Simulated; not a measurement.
# TaSe2Sn, r2SCAN: a self-consistent calculation at fixed positions

Program: an electronic-structure code (development build), plane waves with its own PAW datasets. The cell is a known structure type with other elements put in, at an estimated volume. It was generated, and needn't be a real material.

## Input

Lengths are in Å, energies in eV and positions fractional. Keys for the starting density, mixing and convergence are left out.

```yaml
crystal:
  lattice:
    - [3.366669, 0.0, 0.0]
    - [-1.683335, 2.915624, 0.0]
    - [0.0, 0.0, 9.150686]
  atoms:
    - { symbol: Ta, position: [0.3333, 0.6667, 0.5] }
    - { symbol: Se, position: [0.0, 0.0, 0.31] }
    - { symbol: Se, position: [0.0, 0.0, 0.69] }
    - { symbol: Sn, position: [0.0, 0.0, 0.0] }
kpoints:
  mp_grid: { grid: [6, 6, 2], shift: [0.0, 0.0, 0.0] }
magnetization:
  spin_polarized: false
scf:
  occupations: { method: fermi_dirac }
  lower_state_search: "off"
hamiltonian:
  pseudopotentials: { kind: paw }
  xc: r2scan
basis:
  ecutwfc: 500
```

## Result

- Free energy: -26941.8819 eV per cell, -6735.4705 eV per atom (its zero depends on the PAW datasets)
- Energy extrapolated to zero smearing: -26941.8550 eV per cell
- Valence electrons: 59
- k-points at the start of the run: 26
- Spin: not polarised

Electrons near each atom are the smooth valence density's integral over a sphere (radii in Å: Ta 1.40, Se 1.40, Sn 1.40). The spheres may overlap, only waves up to 11 Å⁻¹ are summed, and the values aren't ionic charges.

| Atom | Electrons |
|---|---|
| Ta 1 | 11.28 |
| Se 2 | 15.27 |
| Se 3 | 15.27 |
| Sn 4 | 12.08 |

Long-wave Fourier components of the smooth valence density, as the integral over the cell of the density times exp(-iG·r), in electrons:

| h k l | d, Å | Re | Im |
|---|---|---|---|
| 0 0 1 | 9.151 | -10.2 | 0.00 |
| 0 0 2 | 4.575 | 0.65 | 0.00 |
| 0 0 3 | 3.050 | 21.7 | 0.00 |
| 1 0 0 | 2.916 | 26.1 | -5.47 |
| 0 1 0 | 2.916 | 26.1 | 5.47 |
| 1 -1 0 | 2.916 | 26.1 | 5.47 |
| 1 0 1 | 2.778 | 2.91 | 5.12 |
| 1 0 -1 | 2.778 | 2.91 | 5.12 |
| 0 1 1 | 2.778 | 2.91 | -5.12 |
| 0 1 -1 | 2.778 | 2.91 | -5.12 |
| 1 -1 1 | 2.778 | 2.91 | -5.12 |
| 1 -1 -1 | 2.778 | 2.91 | -5.12 |
| 1 0 2 | 2.459 | -9.54 | -4.26 |
| 1 0 -2 | 2.459 | -9.54 | -4.26 |

This state isn't known to be the ground state.
